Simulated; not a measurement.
# CsCuO3, HSE06: a self-consistent calculation at fixed positions

Program: an electronic-structure code (development build), plane waves with its own PAW datasets. The cell is a known structure type with other elements put in, at an estimated volume. It was generated, and needn't be a real material.

## Input

Lengths are in Å, energies in eV and positions fractional. Keys for the starting density, mixing and convergence are left out.

```yaml
crystal:
  lattice:
    - [4.14723882, 0.0, 0.0]
    - [0.0, 4.14723882, 0.0]
    - [0.0, 0.0, 4.39834829]
  atoms:
    - { symbol: Cs, position: [0.0, 0.0, 0.0], spin: 0.0 }
    - { symbol: Cu, position: [0.5, 0.5, 0.5368], spin: 1.0 }
    - { symbol: O, position: [0.5, 0.5, 0.11], spin: 0.0 }
    - { symbol: O, position: [0.5, 0.0, 0.609], spin: 0.0 }
    - { symbol: O, position: [0.0, 0.5, 0.609], spin: 0.0 }
kpoints:
  mp_grid: { grid: [4, 4, 4], shift: [0, 0, 0] }
magnetization:
  spin_polarized: true
scf:
  occupations: { method: fermi_dirac, width: 0.0618 }
hamiltonian:
  pseudopotentials: { kind: paw }
  xc: hse06
basis:
  ecutwfc: 420
```

## Result

- Free energy: -13993.5290 eV per cell, -2798.7058 eV per atom (its zero depends on the PAW datasets)
- Energy extrapolated to zero smearing: -13993.5241 eV per cell
- Valence electrons: 46
- k-points at the start of the run: 18
- Spin: collinear
- Total spin moment of the cell: about 4.0 μB

Electrons near each atom are the smooth valence density's integral over a sphere (radii in Å: Cs 1.40, Cu 1.40, O 0.95). The spheres may overlap, only waves up to 11 Å⁻¹ are summed, and the values aren't ionic charges. The spin moments are the program's own, from other spheres that don't overlap.

| Atom | Electrons | Spin moment, μB |
|---|---|---|
| Cs 1 | 6.76 | 0.09 |
| Cu 2 | 18.68 | 0.86 |
| O 3 | 5.42 | 0.90 |
| O 4 | 5.41 | 0.98 |
| O 5 | 5.45 | 0.86 |

Long-wave Fourier components of the smooth valence density, as its integral over the cell times exp(-iG·r), in electrons:

| h k l | d, Å | Re | Im |
|---|---|---|---|
| 0 0 1 | 4.398 | -14.8 | 7.02 |
| 0 1 0 | 4.147 | -16.3 | 0.00 |
| 1 0 0 | 4.147 | -16.4 | 0.00 |
| 0 1 1 | 3.017 | 13.8 | -0.58 |
| 0 1 -1 | 3.017 | 13.8 | 0.58 |
| 1 0 1 | 3.017 | 13.6 | -0.39 |
| 1 0 -1 | 3.017 | 13.6 | 0.39 |
| 1 1 0 | 2.933 | 12.7 | 0.00 |
| 1 -1 0 | 2.933 | 12.7 | 0.00 |
| 1 1 1 | 2.440 | -2.29 | -4.17 |
| 1 1 -1 | 2.440 | -2.29 | 4.17 |
| 1 -1 1 | 2.440 | -2.29 | -4.17 |
| 1 -1 -1 | 2.440 | -2.29 | 4.17 |
| 0 0 2 | 2.199 | 14.0 | -15.2 |

This state isn't known to be the ground state.
